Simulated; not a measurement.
# In6F10, LDA: a self-consistent calculation at fixed positions

Program: an electronic-structure code (development build), plane waves with its own PAW datasets. The cell is a known structure type with other elements put in, then strained and with its atoms displaced. It was generated, and needn't be a real material.

## Input

Lengths are in Å, energies in eV and positions fractional. Keys for the starting density, mixing and convergence are left out.

```yaml
crystal:
  lattice:
    - [0.0126, 0.058942, 5.013208]
    - [5.223122, -5.162055, 2.459511]
    - [5.085734, 5.037268, -2.433902]
  atoms:
    - { symbol: In, position: [0.634043, 0.506506, 0.79767] }
    - { symbol: In, position: [0.155823, 0.181179, 0.530158] }
    - { symbol: In, position: [0.339992, 0.51127, 0.152011] }
    - { symbol: In, position: [0.855065, 0.800499, 0.5432] }
    - { symbol: F, position: [0.785558, 0.472395, 0.488553] }
    - { symbol: F, position: [0.256775, 0.513098, 0.505241] }
    - { symbol: In, position: [0.253058, 0.004693, 0.00972] }
    - { symbol: In, position: [0.780288, 0.999481, 0.993772] }
    - { symbol: F, position: [0.219032, 0.867342, 0.318951] }
    - { symbol: F, position: [0.011728, 0.72712, 0.887779] }
    - { symbol: F, position: [0.74582, 0.16836, 0.721483] }
    - { symbol: F, position: [0.875111, 0.318237, 0.119819] }
    - { symbol: F, position: [0.344173, 0.275547, 0.878954] }
    - { symbol: F, position: [0.393431, 0.904469, 0.716452] }
    - { symbol: F, position: [0.69135, 0.722688, 0.121986] }
    - { symbol: F, position: [0.581917, 0.13021, 0.265884] }
kpoints:
  mp_grid: { grid: [4, 3, 3], shift: [0.0, 0.5, 0.0] }
magnetization:
  spin_polarized: false
scf:
  occupations: { method: fermi_dirac }
  lower_state_search: "off"
hamiltonian:
  pseudopotentials: { kind: paw }
  xc: lda
basis:
  ecutwfc: 420
```

## Result

- Free energy: -40677.2754 eV per cell, -2542.3297 eV per atom (its zero depends on the PAW datasets)
- Energy extrapolated to zero smearing: -40677.1441 eV per cell
- Valence electrons: 148
- k-points at the start of the run: 19
- Spin: not polarised

Electrons near each atom are the smooth valence density's integral over a sphere (radii in Å: In 1.40, F 0.96). The spheres may overlap, only waves up to 11 Å⁻¹ are summed, and the values aren't ionic charges.

| Atom | Electrons |
|---|---|
| In 1 | 11.10 |
| In 2 | 11.03 |
| In 3 | 11.04 |
| In 4 | 11.13 |
| F 5 | 6.57 |
| F 6 | 6.57 |
| In 7 | 11.46 |
| In 8 | 11.45 |
| F 9 | 6.56 |
| F 10 | 6.63 |
| F 11 | 6.60 |
| F 12 | 6.57 |
| F 13 | 6.60 |
| F 14 | 6.59 |
| F 15 | 6.57 |
| F 16 | 6.57 |

Long-wave Fourier components of the smooth valence density, as its integral over the cell times exp(-iG·r), in electrons:

| h k l | d, Å | Re | Im |
|---|---|---|---|
| 0 1 0 | 7.359 | 7.08 | -0.61 |
| 0 0 1 | 7.182 | 10.7 | 6.27 |
| 0 1 1 | 5.153 | 10.5 | 1.31 |
| 0 1 -1 | 5.127 | 7.44 | -1.76 |
| 1 0 0 | 4.545 | -1.86 | 2.40 |
| 1 1 0 | 4.517 | 2.61 | 1.38 |
| 1 0 -1 | 4.498 | -2.05 | 3.11 |
| 1 1 -1 | 4.462 | 3.80 | 7.31 |
| 0 2 0 | 3.680 | 10.8 | 0.42 |
| 0 0 2 | 3.591 | 15.6 | -9.62 |
| 1 -1 0 | 3.436 | 9.29 | -8.91 |
| 1 -1 -1 | 3.419 | -10.1 | -5.59 |
| 1 0 1 | 3.407 | -15.2 | 3.25 |
| 1 2 0 | 3.399 | -14.9 | -4.59 |

This state isn't known to be the ground state.
